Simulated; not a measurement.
# Cd2FP2, PBE with spin-orbit coupling: a self-consistent calculation at fixed positions

Program: an electronic-structure code (development build), plane waves with its own PAW datasets. The cell is a known structure type with other elements put in, at an estimated volume, with no exact symmetry. It was generated, and needn't be a real material.

## Input

Lengths are in Å, energies in eV and positions fractional. Keys for the starting density, mixing and convergence are left out.

```yaml
crystal:
  lattice:
    - [2.11572699, 3.50667867, -0.01877432]
    - [-2.04072875, 3.46337869, 0.07992159]
    - [-0.16224693, 0.05803539, 6.39665223]
  atoms:
    - { symbol: Cd, position: [0.332183, 0.317303, 0.63742] }
    - { symbol: Cd, position: [0.667613, 0.611941, 0.353606] }
    - { symbol: F, position: [0.9999, 0.984135, 0.998597] }
    - { symbol: P, position: [0.323519, 0.347613, 0.252933] }
    - { symbol: P, position: [0.687486, 0.658815, 0.772583] }
kpoints:
  mp_grid: { grid: [5, 5, 3], shift: [0.0, 0.5, 0.5] }
magnetization:
  noncollinear: true
  spin_orbit: true
scf:
  occupations: { method: fermi_dirac }
hamiltonian:
  pseudopotentials: { kind: paw_fr }
  xc: pbe
basis:
  ecutwfc: 420
```

## Result

- Free energy: -18829.9870 eV per cell, -3765.9974 eV per atom (its zero depends on the PAW datasets)
- Energy extrapolated to zero smearing: -18829.9253 eV per cell
- Valence electrons: 57
- k-points at the start of the run: 38
- Spin: spinor wavefunctions, with every site's spin moment under 0.01 μB

Electrons near each atom are the smooth valence density's integral over a sphere (radii in Å: Cd 1.40, F 0.96, P 1.39). The spheres may overlap, only waves up to 11 Å⁻¹ are summed, and the values aren't ionic charges.

| Atom | Electrons |
|---|---|
| Cd 1 | 19.03 |
| Cd 2 | 19.08 |
| F 3 | 6.56 |
| P 4 | 4.56 |
| P 5 | 4.26 |

Long-wave Fourier components of the smooth valence density, as its integral over the cell times exp(-iG·r), in electrons:

| h k l | d, Å | Re | Im |
|---|---|---|---|
| 0 0 1 | 6.390 | -15.4 | -0.63 |
| 1 0 0 | 3.602 | -10.8 | 0.01 |
| 0 1 0 | 3.533 | -14.0 | -3.33 |
| 1 1 0 | 3.484 | -7.86 | -1.83 |
| 0 0 2 | 3.195 | -4.07 | 0.39 |
| 1 0 -1 | 3.183 | -1.05 | 0.37 |
| 0 1 1 | 3.162 | 29.3 | 7.83 |
| 1 0 1 | 3.094 | 29.3 | 1.23 |
| 1 1 1 | 3.083 | -3.70 | -2.97 |
| 1 1 -1 | 3.035 | 28.0 | 5.47 |
| 0 1 -1 | 3.027 | 1.97 | -0.63 |
| 0 1 2 | 2.433 | -8.64 | -3.73 |
| 1 0 -2 | 2.430 | 27.2 | -1.15 |
| 1 1 2 | 2.377 | 26.6 | 6.41 |

This state isn't known to be the ground state.
